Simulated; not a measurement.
# NaSe2Cr, a composed functional: a self-consistent calculation at fixed positions

Program: an electronic-structure code (development build), plane waves with its own PAW datasets. The cell is a known structure type with other elements put in, at an estimated volume. It was generated, and needn't be a real material.

## Input

Lengths are in Å, energies in eV and positions fractional. Keys for the starting density, mixing and convergence are left out.

```yaml
crystal:
  lattice:
    - [3.72902152, 0.0, 0.0]
    - [-1.86451025, 3.22943383, 0.0]
    - [-1.86451025, 1.07647761, 6.85518372]
  atoms:
    - { symbol: Na, position: [0.5, 0.5, 0.5] }
    - { symbol: Se, position: [0.263, 0.737, 0.789] }
    - { symbol: Se, position: [0.737, 0.263, 0.211] }
    - { symbol: Cr, position: [0.0, 0.0, 0.0] }
kpoints:
  mp_grid: { grid: [6, 6, 3], shift: [0.0, 0.0, 0.0] }
magnetization:
  spin_polarized: false
scf:
  occupations: { method: gaussian, width: 0.0425 }
  lower_state_search: "off"
hamiltonian:
  pseudopotentials: { kind: paw }
  xc: { exchange: r2scan, correlation: pbesol }
basis:
  ecutwfc: 500
```

## Result

- Free energy: -15847.1161 eV per cell, -3961.7790 eV per atom (its zero depends on the PAW datasets)
- Energy extrapolated to zero smearing: -15847.1140 eV per cell
- Valence electrons: 55
- k-points at the start of the run: 34
- Spin: not polarised

Electrons near each atom are the smooth valence density's integral over a sphere (radii in Å: Na 1.40, Se 1.40, Cr 1.40). The spheres may overlap, only waves up to 11 Å⁻¹ are summed, and the values aren't ionic charges.

| Atom | Electrons |
|---|---|
| Na 1 | 8.29 |
| Se 2 | 15.15 |
| Se 3 | 15.15 |
| Cr 4 | 13.09 |

Long-wave Fourier components of the smooth valence density, as its integral over the cell times exp(-iG·r), in electrons:

| h k l | d, Å | Re | Im |
|---|---|---|---|
| 0 0 1 | 6.855 | 11.6 | 0.00 |
| 0 0 2 | 3.428 | -3.90 | 0.00 |
| 0 1 0 | 3.190 | 1.02 | 0.00 |
| 1 0 0 | 3.190 | 1.02 | 0.00 |
| 1 -1 -1 | 3.190 | 1.04 | 0.00 |
| 0 1 1 | 3.081 | -5.78 | 0.00 |
| 1 0 -1 | 3.081 | -5.78 | 0.00 |
| 1 -1 0 | 3.081 | -5.74 | 0.00 |
| 1 -1 -2 | 2.735 | 34.5 | 0.00 |
| 0 1 -1 | 2.735 | 34.5 | 0.00 |
| 1 0 1 | 2.735 | 34.5 | 0.00 |
| 0 1 2 | 2.540 | -5.60 | 0.00 |
| 1 0 -2 | 2.540 | -5.60 | 0.00 |
| 1 -1 1 | 2.540 | -5.53 | 0.00 |

This state isn't known to be the ground state.
